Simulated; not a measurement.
# SiNi, PBE: a self-consistent calculation at fixed positions

Program: an electronic-structure code (development build), plane waves with its own PAW datasets. The cell is a known structure type with other elements put in, then strained and with its atoms displaced. It was generated, and needn't be a real material.

## Input

Lengths are in Å, energies in eV and positions fractional. Keys for the starting density, mixing and convergence are left out.

```yaml
crystal:
  lattice:
    - [2.954564, -0.001884, -0.072185]
    - [-0.001884, 2.807381, -0.079843]
    - [-0.072185, -0.079843, 2.887046]
  atoms:
    - { symbol: Si, position: [0.988436, 0.029649, 0.018747] }
    - { symbol: Ni, position: [0.502531, 0.495675, 0.528524] }
kpoints:
  mp_grid: { grid: [6, 6, 6], shift: [0.5, 0.0, 0.5] }
magnetization:
  spin_polarized: false
scf:
  occupations: { method: fermi_dirac }
  lower_state_search: "off"
hamiltonian:
  pseudopotentials: { kind: paw }
  xc: pbe
basis:
  ecutwfc: 420
```

## Result

- Free energy: -6476.0596 eV per cell, -3238.0298 eV per atom (its zero depends on the PAW datasets)
- Energy extrapolated to zero smearing: -6476.0464 eV per cell
- Valence electrons: 22
- k-points at the start of the run: 108
- Spin: not polarised

Electrons near each atom are the smooth valence density's integral over a sphere (radii in Å: Si 1.40, Ni 1.38). The spheres may overlap, only waves up to 11 Å⁻¹ are summed, and the values aren't ionic charges.

| Atom | Electrons |
|---|---|
| Si 1 | 3.60 |
| Ni 2 | 17.99 |

Long-wave Fourier components of the smooth valence density, as its integral over the cell times exp(-iG·r), in electrons:

| h k l | d, Å | Re | Im |
|---|---|---|---|
| 1 0 0 | 2.952 | -12.5 | 0.30 |
| 0 0 1 | 2.881 | -12.2 | 2.28 |
| 0 1 0 | 2.804 | -12.4 | -0.54 |
| 1 0 -1 | 2.115 | 10.9 | 1.80 |
| 0 1 -1 | 2.068 | 10.6 | 2.20 |
| 1 -1 0 | 2.037 | 10.6 | -0.46 |
| 1 1 0 | 2.030 | 10.6 | 0.12 |
| 1 0 1 | 2.013 | 10.3 | -2.04 |
| 0 1 1 | 1.955 | 10.1 | -1.54 |
| 1 1 -1 | 1.721 | -9.06 | -1.73 |
| 1 -1 1 | 1.668 | -8.77 | 1.92 |
| 1 -1 -1 | 1.658 | -8.83 | -1.25 |
| 1 1 1 | 1.604 | -8.53 | 1.46 |
| 2 0 0 | 1.476 | 7.48 | -0.27 |

This state isn't known to be the ground state.
